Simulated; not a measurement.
# WO3Na, r2SCAN: a self-consistent calculation at fixed positions

Program: an electronic-structure code (development build), plane waves with its own PAW datasets. The cell is a known structure type with other elements put in, at an estimated volume. It was generated, and needn't be a real material.

## Input

Lengths are in Å, energies in eV and positions fractional. Keys for the starting density, mixing and convergence are left out.

```yaml
crystal:
  lattice:
    - [4.05629182, 0.0, 0.0]
    - [0.0, 4.05629182, 0.0]
    - [0.0, 0.0, 4.05629182]
  atoms:
    - { symbol: W, position: [0.0, 0.0, 0.0], spin: 1.0 }
    - { symbol: O, position: [0.5, 0.0, 0.0] }
    - { symbol: O, position: [0.0, 0.5, 0.0] }
    - { symbol: O, position: [0.0, 0.0, 0.5] }
    - { symbol: Na, position: [0.5, 0.5, 0.5] }
kpoints:
  mp_grid: { grid: [5, 5, 5], shift: [0.0, 0.0, 0.0] }
magnetization:
  spin_polarized: true
scf:
  occupations: { method: fermi_dirac }
hamiltonian:
  pseudopotentials: { kind: paw }
  xc: r2scan
basis:
  ecutwfc: 500
```

## Result

- Free energy: -13594.5762 eV per cell, -2718.9152 eV per atom (its zero depends on the PAW datasets)
- Energy extrapolated to zero smearing: -13594.5468 eV per cell
- Valence electrons: 41
- k-points at the start of the run: 10
- Spin: collinear
- Total spin moment of the cell: about 0.0 μB

Electrons near each atom are the smooth valence density's integral over a sphere (radii in Å: W 1.40, O 0.95, Na 1.40). The spheres may overlap, only waves up to 11 Å⁻¹ are summed, and the values aren't ionic charges. The spin moments are the program's own, from other spheres that don't overlap.

| Atom | Electrons | Spin moment, μB |
|---|---|---|
| W 1 | 12.61 | 0.01 |
| O 2 | 5.72 | 0.00 |
| O 3 | 5.72 | 0.00 |
| O 4 | 5.72 | 0.00 |
| Na 5 | 8.15 | 0.00 |

Long-wave Fourier components of the smooth valence density, as its integral over the cell times exp(-iG·r), in electrons:

| h k l | d, Å | Re | Im |
|---|---|---|---|
| 0 0 1 | 4.056 | 7.10 | 0.00 |
| 0 1 0 | 4.056 | 7.10 | 0.00 |
| 1 0 0 | 4.056 | 7.10 | 0.00 |
| 0 1 1 | 2.868 | 8.88 | 0.00 |
| 0 1 -1 | 2.868 | 8.88 | 0.00 |
| 1 0 1 | 2.868 | 8.88 | 0.00 |
| 1 0 -1 | 2.868 | 8.88 | 0.00 |
| 1 1 0 | 2.868 | 8.88 | 0.00 |
| 1 -1 0 | 2.868 | 8.88 | 0.00 |
| 1 1 1 | 2.342 | -11.7 | 0.00 |
| 1 1 -1 | 2.342 | -11.7 | 0.00 |
| 1 -1 1 | 2.342 | -11.7 | 0.00 |
| 1 -1 -1 | 2.342 | -11.7 | 0.00 |
| 0 0 2 | 2.028 | 18.7 | 0.00 |

This state isn't known to be the ground state.
